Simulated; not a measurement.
# Cs3Cl6Sc, a composed functional: a self-consistent calculation at fixed positions

Program: an electronic-structure code (development build), plane waves with its own PAW datasets. The cell matches entry 7700432 of the Crystallography Open Database, at 1.011 times its volume per atom.

## Input

Lengths are in Å, energies in eV and positions fractional. Keys for the starting density, mixing and convergence are left out.

```yaml
crystal:
  lattice:
    - [0.0, 5.583457, 5.583457]
    - [5.583457, 0.0, 5.583457]
    - [5.583457, 5.583457, 0.0]
  atoms:
    - { symbol: Cs, position: [0.25, 0.25, 0.25] }
    - { symbol: Cs, position: [0.75, 0.75, 0.75] }
    - { symbol: Cs, position: [0.5, 0.5, 0.5] }
    - { symbol: Cl, position: [0.238, 0.762, 0.762] }
    - { symbol: Cl, position: [0.762, 0.238, 0.762] }
    - { symbol: Cl, position: [0.762, 0.238, 0.238] }
    - { symbol: Cl, position: [0.238, 0.762, 0.238] }
    - { symbol: Cl, position: [0.762, 0.762, 0.238] }
    - { symbol: Cl, position: [0.238, 0.238, 0.762] }
    - { symbol: Sc, position: [0.0, 0.0, 0.0] }
kpoints:
  mp_grid: { grid: [2, 2, 2], shift: [0, 0, 0] }
magnetization:
  spin_polarized: false
scf:
  occupations: { method: gaussian, width: 0.0385 }
hamiltonian:
  pseudopotentials: { kind: paw }
  xc:
    exchange: pbe
    correlation: pbe
    exx: { coeff: 0.427, omega: 0.219 }
basis:
  ecutwfc: 420
```

## Result

The hybrid ran on the mesh above. Its free energy and density were then corrected to a 3×3×3 mesh, by adding the change that a PBE run showed between the two meshes.

- Free energy: -25678.3896 eV per cell, -2567.8390 eV per atom (its zero depends on the PAW datasets)
- Valence electrons: 80
- k-points at the start of the run: 3
- Spin: not polarised

Electrons near each atom are the smooth valence density's integral over a sphere (radii in Å: Cs 1.40, Cl 1.28, Sc 1.40). The spheres may overlap, only waves up to 11 Å⁻¹ are summed, and the values aren't ionic charges.

| Atom | Electrons |
|---|---|
| Cs 1 | 6.67 |
| Cs 2 | 6.67 |
| Cs 3 | 6.83 |
| Cl 4 | 6.26 |
| Cl 5 | 6.26 |
| Cl 6 | 6.26 |
| Cl 7 | 6.26 |
| Cl 8 | 6.26 |
| Cl 9 | 6.26 |
| Sc 10 | 9.07 |

Long-wave Fourier components of the smooth valence density, as its integral over the cell times exp(-iG·r), in electrons:

| h k l | d, Å | Re | Im |
|---|---|---|---|
| 0 0 1 | 6.447 | 5.08 | 0.00 |
| 0 1 0 | 6.447 | 5.08 | 0.00 |
| 1 0 0 | 6.447 | 5.08 | 0.00 |
| 1 1 1 | 6.447 | 5.08 | 0.00 |
| 0 1 1 | 5.583 | 14.5 | 0.00 |
| 1 0 1 | 5.583 | 14.5 | 0.00 |
| 1 1 0 | 5.583 | 14.5 | 0.00 |
| 1 2 1 | 3.948 | 11.7 | 0.00 |
| 2 1 1 | 3.948 | 11.7 | 0.00 |
| 0 1 -1 | 3.948 | 11.7 | 0.00 |
| 1 0 -1 | 3.948 | 11.7 | 0.00 |
| 1 1 2 | 3.948 | 11.7 | 0.00 |
| 1 -1 0 | 3.948 | 11.7 | 0.00 |
| 0 1 2 | 3.367 | 2.25 | 0.00 |

This state isn't known to be the ground state.
